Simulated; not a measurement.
# Nd4In2Sb4, a composed functional: a self-consistent calculation at fixed positions

Program: an electronic-structure code (development build), plane waves with its own PAW datasets. The cell is a known structure type with other elements put in, at an estimated volume. It was generated, and needn't be a real material.

## Input

Lengths are in Å, energies in eV and positions fractional. Keys for the starting density, mixing and convergence are left out.

```yaml
crystal:
  lattice:
    - [7.771708, 0.0, 0.0]
    - [0.0, 7.771708, 0.0]
    - [0.0, 0.0, 4.45567]
  atoms:
    - { symbol: Nd, position: [0.17773, 0.67773, 0.5] }
    - { symbol: Nd, position: [0.32227, 0.17773, 0.5] }
    - { symbol: Nd, position: [0.82227, 0.32227, 0.5] }
    - { symbol: Nd, position: [0.67773, 0.82227, 0.5] }
    - { symbol: In, position: [0.0, 0.0, 0.0] }
    - { symbol: In, position: [0.5, 0.5, 0.0] }
    - { symbol: Sb, position: [0.37749, 0.87749, 0.0] }
    - { symbol: Sb, position: [0.12251, 0.37749, 0.0] }
    - { symbol: Sb, position: [0.62251, 0.12251, 0.0] }
    - { symbol: Sb, position: [0.87749, 0.62251, 0.0] }
kpoints:
  mp_grid: { grid: [3, 3, 4], shift: [0.0, 0.0, 0.5] }
magnetization:
  spin_polarized: false
scf:
  occupations: { method: fermi_dirac }
  lower_state_search: standard
hamiltonian:
  pseudopotentials: { kind: paw }
  xc: { exchange: r2scan, correlation: pbe }
basis:
  ecutwfc: 500
```

## Result

- Free energy: -66591.5793 eV per cell, -6659.1579 eV per atom (its zero depends on the PAW datasets)
- Energy extrapolated to zero smearing: -66590.8689 eV per cell
- Valence electrons: 142
- k-points at the start of the run: 18 (the crystal's symmetry wasn't imposed)
- Spin: not polarised

Electrons near each atom are the smooth valence density's integral over a sphere (radii in Å: Nd 1.40, In 1.40, Sb 1.40). The spheres may overlap, only waves up to 11 Å⁻¹ are summed, and the values aren't ionic charges.

| Atom | Electrons |
|---|---|
| Nd 1 | 11.56 |
| Nd 2 | 11.56 |
| Nd 3 | 11.56 |
| Nd 4 | 11.56 |
| In 5 | 11.43 |
| In 6 | 11.43 |
| Sb 7 | 13.35 |
| Sb 8 | 13.35 |
| Sb 9 | 13.35 |
| Sb 10 | 13.35 |

Long-wave Fourier components of the smooth valence density, as its integral over the cell times exp(-iG·r), in electrons:

| h k l | d, Å | Re | Im |
|---|---|---|---|
| 1 1 0 | 5.495 | -12.6 | 0.00 |
| 1 -1 0 | 5.495 | -12.6 | 0.00 |
| 0 0 1 | 4.456 | 27.7 | 0.00 |
| 0 2 0 | 3.886 | -1.39 | 0.00 |
| 2 0 0 | 3.886 | -1.39 | 0.00 |
| 1 2 0 | 3.476 | 5.98 | 0.00 |
| 1 -2 0 | 3.476 | -5.93 | 0.00 |
| 2 1 0 | 3.476 | -5.93 | 0.00 |
| 2 -1 0 | 3.476 | 5.98 | 0.00 |
| 1 1 1 | 3.461 | 2.37 | 0.00 |
| 1 1 -1 | 3.461 | 2.37 | 0.00 |
| 1 -1 1 | 3.461 | 2.37 | 0.00 |
| 1 -1 -1 | 3.461 | 2.37 | 0.00 |
| 0 2 1 | 2.929 | 31.2 | 0.00 |

This state isn't known to be the ground state.
